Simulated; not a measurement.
# La4PtLiO8, r2SCAN: a self-consistent calculation at fixed positions

Program: an electronic-structure code (development build), plane waves with its own PAW datasets. The cell is a known structure type with other elements put in, at an estimated volume. It was generated, and needn't be a real material.

## Input

Lengths are in Å, energies in eV and positions fractional. Keys for the starting density, mixing and convergence are left out.

```yaml
crystal:
  lattice:
    - [-5.240983, 0.0, 0.0]
    - [0.0, -5.240285, 0.0]
    - [0.0, 2.620142, 6.563529]
  atoms:
    - { symbol: La, position: [0.0, 0.3622, 0.7244] }
    - { symbol: La, position: [0.0, 0.6378, 0.2756] }
    - { symbol: La, position: [0.5, 0.8622, 0.7244] }
    - { symbol: La, position: [0.5, 0.1378, 0.2756] }
    - { symbol: Pt, position: [0.0, 0.0, 0.0] }
    - { symbol: Li, position: [0.5, 0.5, 0.0] }
    - { symbol: O, position: [0.752, 0.767, 0.0] }
    - { symbol: O, position: [0.248, 0.233, 0.0] }
    - { symbol: O, position: [0.752, 0.233, 0.0] }
    - { symbol: O, position: [0.248, 0.767, 0.0] }
    - { symbol: O, position: [0.0, 0.1808, 0.3616] }
    - { symbol: O, position: [0.0, 0.8192, 0.6384] }
    - { symbol: O, position: [0.5, 0.6808, 0.3616] }
    - { symbol: O, position: [0.5, 0.3192, 0.6384] }
kpoints:
  mp_grid: { grid: [4, 4, 3], shift: [0.5, 0.0, 0.5] }
magnetization:
  spin_polarized: false
scf:
  occupations: { method: fermi_dirac }
  lower_state_search: "off"
hamiltonian:
  pseudopotentials: { kind: paw }
  xc: r2scan
basis:
  ecutwfc: 500
```

## Result

- Free energy: -42366.3811 eV per cell, -3026.1701 eV per atom (its zero depends on the PAW datasets)
- Energy extrapolated to zero smearing: -42366.3097 eV per cell
- Valence electrons: 113
- k-points at the start of the run: 14
- Spin: not polarised

Electrons near each atom are the smooth valence density's integral over a sphere (radii in Å: La 1.40, Pt 1.40, Li 1.40, O 0.95). The spheres may overlap, only waves up to 11 Å⁻¹ are summed, and the values aren't ionic charges.

| Atom | Electrons |
|---|---|
| La 1 | 8.20 |
| La 2 | 8.20 |
| La 3 | 8.24 |
| La 4 | 8.24 |
| Pt 5 | 19.12 |
| Li 6 | 4.06 |
| O 7 | 5.95 |
| O 8 | 5.95 |
| O 9 | 5.95 |
| O 10 | 5.95 |
| O 11 | 5.67 |
| O 12 | 5.67 |
| O 13 | 5.67 |
| O 14 | 5.67 |

Long-wave Fourier components of the smooth valence density, as its integral over the cell times exp(-iG·r), in electrons:

| h k l | d, Å | Re | Im |
|---|---|---|---|
| 0 0 1 | 6.564 | 21.2 | 0.00 |
| 1 0 0 | 5.241 | 12.6 | 0.00 |
| 0 1 0 | 4.867 | 14.4 | 0.00 |
| 0 1 -1 | 4.867 | 14.4 | 0.00 |
| 1 0 1 | 4.096 | 11.4 | 0.00 |
| 1 0 -1 | 4.096 | 11.4 | 0.00 |
| 1 1 0 | 3.566 | 9.39 | 0.00 |
| 1 1 -1 | 3.566 | 9.39 | 0.00 |
| 1 -1 0 | 3.566 | 9.39 | 0.00 |
| 1 -1 1 | 3.566 | 9.39 | 0.00 |
| 0 1 1 | 3.359 | 11.8 | 0.00 |
| 0 1 -2 | 3.359 | 11.8 | 0.00 |
| 0 0 2 | 3.282 | 12.0 | 0.00 |
| 1 1 1 | 2.828 | 7.48 | 0.00 |

This state isn't known to be the ground state.
